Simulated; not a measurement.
# S4SbCu3, r2SCAN: a self-consistent calculation at fixed positions

Program: an electronic-structure code (development build), plane waves with its own PAW datasets. The cell matches entry 8104122 of the Crystallography Open Database, at 1.014 times its volume per atom.

## Input

Lengths are in Å, energies in eV and positions fractional. Keys for the starting density, mixing and convergence are left out.

```yaml
crystal:
  lattice:
    - [-2.7077752, 2.7077752, 5.40605754]
    - [2.7077752, -2.7077752, 5.40605754]
    - [2.7077752, 2.7077752, -5.40605754]
  atoms:
    - { symbol: S, position: [0.61685, 0.61685, 0.49154] }
    - { symbol: S, position: [0.38315, 0.87469, 0.0] }
    - { symbol: S, position: [0.12531, 0.12531, 0.50846] }
    - { symbol: S, position: [0.87469, 0.38315, 0.0] }
    - { symbol: Sb, position: [0.0, 0.0, 0.0] }
    - { symbol: Cu, position: [0.25, 0.75, 0.5] }
    - { symbol: Cu, position: [0.75, 0.25, 0.5] }
    - { symbol: Cu, position: [0.5, 0.5, 0.0] }
kpoints:
  mp_grid: { grid: [4, 4, 5], shift: [0.0, 0.0, 0.5] }
magnetization:
  spin_polarized: false
scf:
  occupations: { method: fermi_dirac }
  lower_state_search: "off"
hamiltonian:
  pseudopotentials: { kind: paw }
  xc: r2scan
basis:
  ecutwfc: 500
```

## Result

- Free energy: -30018.5205 eV per cell, -3752.3151 eV per atom (its zero depends on the PAW datasets)
- Energy extrapolated to zero smearing: -30018.5094 eV per cell
- Valence electrons: 96
- k-points at the start of the run: 27
- Spin: not polarised

Electrons near each atom are the smooth valence density's integral over a sphere (radii in Å: S 1.32, Sb 1.40, Cu 1.40). The spheres may overlap, only waves up to 11 Å⁻¹ are summed, and the values aren't ionic charges.

| Atom | Electrons |
|---|---|
| S 1 | 5.46 |
| S 2 | 5.46 |
| S 3 | 5.46 |
| S 4 | 5.46 |
| Sb 5 | 13.21 |
| Cu 6 | 18.70 |
| Cu 7 | 18.70 |
| Cu 8 | 18.63 |

Long-wave Fourier components of the smooth valence density, as its integral over the cell times exp(-iG·r), in electrons:

| h k l | d, Å | Re | Im |
|---|---|---|---|
| 1 1 -1 | 5.406 | -6.01 | 0.00 |
| 0 1 0 | 4.842 | -5.60 | 0.00 |
| 0 1 -1 | 4.842 | -5.60 | 0.00 |
| 1 0 0 | 4.842 | -5.60 | 0.00 |
| 1 0 -1 | 4.842 | -5.60 | 0.00 |
| 0 0 1 | 3.829 | -5.70 | 0.00 |
| 1 -1 0 | 3.829 | -5.70 | 0.00 |
| 0 2 -1 | 3.125 | 53.6 | 11.2 |
| 1 1 0 | 3.125 | 53.6 | -11.2 |
| 1 1 -2 | 3.125 | 53.6 | -11.2 |
| 2 0 -1 | 3.125 | 53.6 | 11.2 |
| 1 2 -2 | 3.000 | -5.72 | 0.00 |
| 1 2 -1 | 3.000 | -5.72 | 0.00 |
| 2 1 -2 | 3.000 | -5.72 | 0.00 |

This state isn't known to be the ground state.
